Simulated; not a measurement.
# Ge8Si4B, r2SCAN: a self-consistent calculation at fixed positions

Program: an electronic-structure code (development build), plane waves with its own PAW datasets. The cell is a crystal's, with a point defect. It was generated, and needn't be a real material.

## Input

Lengths are in Å, energies in eV and positions fractional. Keys for the starting density, mixing and convergence are left out.

```yaml
crystal:
  lattice:
    - [5.906519, 0.01327, 0.035725]
    - [0.01327, 5.9116, 0.006363]
    - [0.035725, 0.006363, 5.942946]
  atoms:
    - { symbol: Ge, position: [0.401228, 0.389491, 0.386232] }
    - { symbol: Ge, position: [0.093889, 0.610278, 0.897653] }
    - { symbol: Ge, position: [0.881677, 0.115568, 0.612133] }
    - { symbol: Ge, position: [0.620133, 0.8967, 0.107505] }
    - { symbol: Ge, position: [0.610137, 0.613658, 0.616889] }
    - { symbol: Ge, position: [0.889157, 0.38966, 0.122338] }
    - { symbol: Ge, position: [0.101227, 0.899602, 0.387908] }
    - { symbol: Ge, position: [0.392209, 0.104148, 0.898268] }
    - { symbol: Si, position: [0.994284, 0.987409, 0.00564] }
    - { symbol: Si, position: [0.50426, 5.1e-05, 0.497071] }
    - { symbol: Si, position: [0.503713, 0.507208, 0.999887] }
    - { symbol: Si, position: [0.002196, 0.500664, 0.500787] }
    - { symbol: B, position: [0.291267, 0.741739, 0.14901] }
kpoints:
  mp_grid: { grid: [3, 3, 3], shift: [0.0, 0.5, 0.5] }
magnetization:
  spin_polarized: false
scf:
  occupations: { method: fermi_dirac, width: 0.0994 }
  lower_state_search: "off"
hamiltonian:
  pseudopotentials: { kind: paw }
  xc: r2scan
basis:
  ecutwfc: 500
```

## Result

- Free energy: -37127.2824 eV per cell, -2855.9448 eV per atom (its zero depends on the PAW datasets)
- Energy extrapolated to zero smearing: -37127.1844 eV per cell
- Valence electrons: 131
- k-points at the start of the run: 14
- Spin: not polarised

Electrons near each atom are the smooth valence density's integral over a sphere (radii in Å: Ge 1.40, Si 1.40, B 1.15). The spheres may overlap, only waves up to 11 Å⁻¹ are summed, and the values aren't ionic charges.

| Atom | Electrons |
|---|---|
| Ge 1 | 13.19 |
| Ge 2 | 13.46 |
| Ge 3 | 13.17 |
| Ge 4 | 13.47 |
| Ge 5 | 13.20 |
| Ge 6 | 13.25 |
| Ge 7 | 13.44 |
| Ge 8 | 13.18 |
| Si 9 | 3.71 |
| Si 10 | 3.62 |
| Si 11 | 3.80 |
| Si 12 | 3.60 |
| B 13 | 2.98 |

Long-wave Fourier components of the smooth valence density, as its integral over the cell times exp(-iG·r), in electrons:

| h k l | d, Å | Re | Im |
|---|---|---|---|
| 0 0 1 | 5.943 | 2.46 | -3.48 |
| 0 1 0 | 5.912 | 0.89 | 2.00 |
| 1 0 0 | 5.906 | -0.02 | 1.41 |
| 1 0 1 | 4.215 | -2.00 | -2.01 |
| 0 1 1 | 4.196 | 0.58 | 2.47 |
| 1 1 0 | 4.188 | 1.40 | 0.37 |
| 0 1 -1 | 4.187 | 0.36 | 2.38 |
| 1 -1 0 | 4.169 | -1.94 | -0.49 |
| 1 0 -1 | 4.164 | 2.22 | -1.17 |
| 1 1 1 | 3.439 | -31.5 | -1.12 |
| 1 -1 1 | 3.424 | -33.1 | 0.07 |
| 1 1 -1 | 3.407 | -33.1 | 3.15 |
| 1 -1 -1 | 3.402 | -32.4 | -1.44 |
| 0 0 2 | 2.971 | 17.2 | -1.97 |

This state isn't known to be the ground state.
